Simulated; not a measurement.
# CeSi2Cr2C3N2Pd2O2, PBE: a self-consistent calculation at fixed positions

Program: an electronic-structure code (development build), plane waves with its own PAW datasets. The cell is a stack of two films. It was generated, and needn't be a real material.

## Input

Lengths are in Å, energies in eV and positions fractional. Keys for the starting density, mixing and convergence are left out.

```yaml
crystal:
  lattice:
    - [5.40162, -0.001045, -0.000941]
    - [-0.001169, 6.043126, -0.001482]
    - [-0.001194, -0.00168, 6.847973]
  atoms:
    - { symbol: Ce, position: [0.39264, 0.003084, 0.101027] }
    - { symbol: Si, position: [0.617255, 0.505057, 0.101865] }
    - { symbol: Si, position: [0.170437, 0.506569, 0.10237] }
    - { symbol: Cr, position: [0.890455, 0.258196, 0.310479] }
    - { symbol: Cr, position: [0.890773, 0.753493, 0.308323] }
    - { symbol: C, position: [0.894187, 0.006847, 0.103042] }
    - { symbol: "N", position: [0.073828, 0.347662, 0.731102] }
    - { symbol: "N", position: [0.500738, 0.8487, 0.507642] }
    - { symbol: Pd, position: [0.284123, 0.101839, 0.616835] }
    - { symbol: Pd, position: [0.287289, 0.597589, 0.615817] }
    - { symbol: O, position: [0.665312, 0.347386, 0.841262] }
    - { symbol: O, position: [0.911958, 0.852845, 0.900493] }
    - { symbol: C, position: [0.868458, 0.348736, 0.783847] }
    - { symbol: C, position: [0.705128, 0.847864, 0.958501] }
kpoints:
  mp_grid: { grid: [4, 3, 3], shift: [0.0, 0.0, 0.5] }
magnetization:
  spin_polarized: false
scf:
  occupations: { method: fermi_dirac }
  lower_state_search: "off"
hamiltonian:
  pseudopotentials: { kind: paw }
  xc: pbe
basis:
  ecutwfc: 420
```

## Result

- Free energy: -31190.1079 eV per cell, -2227.8648 eV per atom (its zero depends on the PAW datasets)
- Energy extrapolated to zero smearing: -31189.8455 eV per cell
- Valence electrons: 118
- k-points at the start of the run: 19
- Spin: not polarised

Electrons near each atom are the smooth valence density's integral over a sphere (radii in Å: Ce 1.40, Si 1.40, Cr 1.40, C 1.06, N 1.02, Pd 1.40, O 0.95). The spheres may overlap, only waves up to 11 Å⁻¹ are summed, and the values aren't ionic charges.

| Atom | Electrons |
|---|---|
| Ce 1 | 9.42 |
| Si 2 | 3.40 |
| Si 3 | 3.20 |
| Cr 4 | 13.12 |
| Cr 5 | 13.16 |
| C 6 | 3.80 |
| N 7 | 5.52 |
| N 8 | 4.54 |
| Pd 9 | 17.30 |
| Pd 10 | 17.24 |
| O 11 | 6.09 |
| O 12 | 6.05 |
| C 13 | 5.87 |
| C 14 | 5.01 |

Long-wave Fourier components of the smooth valence density, as its integral over the cell times exp(-iG·r), in electrons:

| h k l | d, Å | Re | Im |
|---|---|---|---|
| 0 0 1 | 6.848 | -11.6 | 3.51 |
| 0 1 0 | 6.043 | 6.50 | -0.35 |
| 1 0 0 | 5.402 | 9.59 | -7.79 |
| 0 1 -1 | 4.532 | -0.80 | 7.64 |
| 0 1 1 | 4.530 | 11.7 | -7.37 |
| 1 0 -1 | 4.242 | -23.0 | 33.9 |
| 1 0 1 | 4.240 | 24.7 | 8.37 |
| 1 -1 0 | 4.028 | -3.46 | 1.68 |
| 1 1 0 | 4.027 | -5.39 | -4.42 |
| 1 -1 1 | 3.472 | 2.37 | -6.40 |
| 1 1 -1 | 3.472 | 1.12 | 3.72 |
| 1 -1 -1 | 3.472 | 4.90 | -6.58 |
| 1 1 1 | 3.470 | 2.11 | 7.77 |
| 0 0 2 | 3.424 | -9.79 | -13.0 |

This state isn't known to be the ground state.
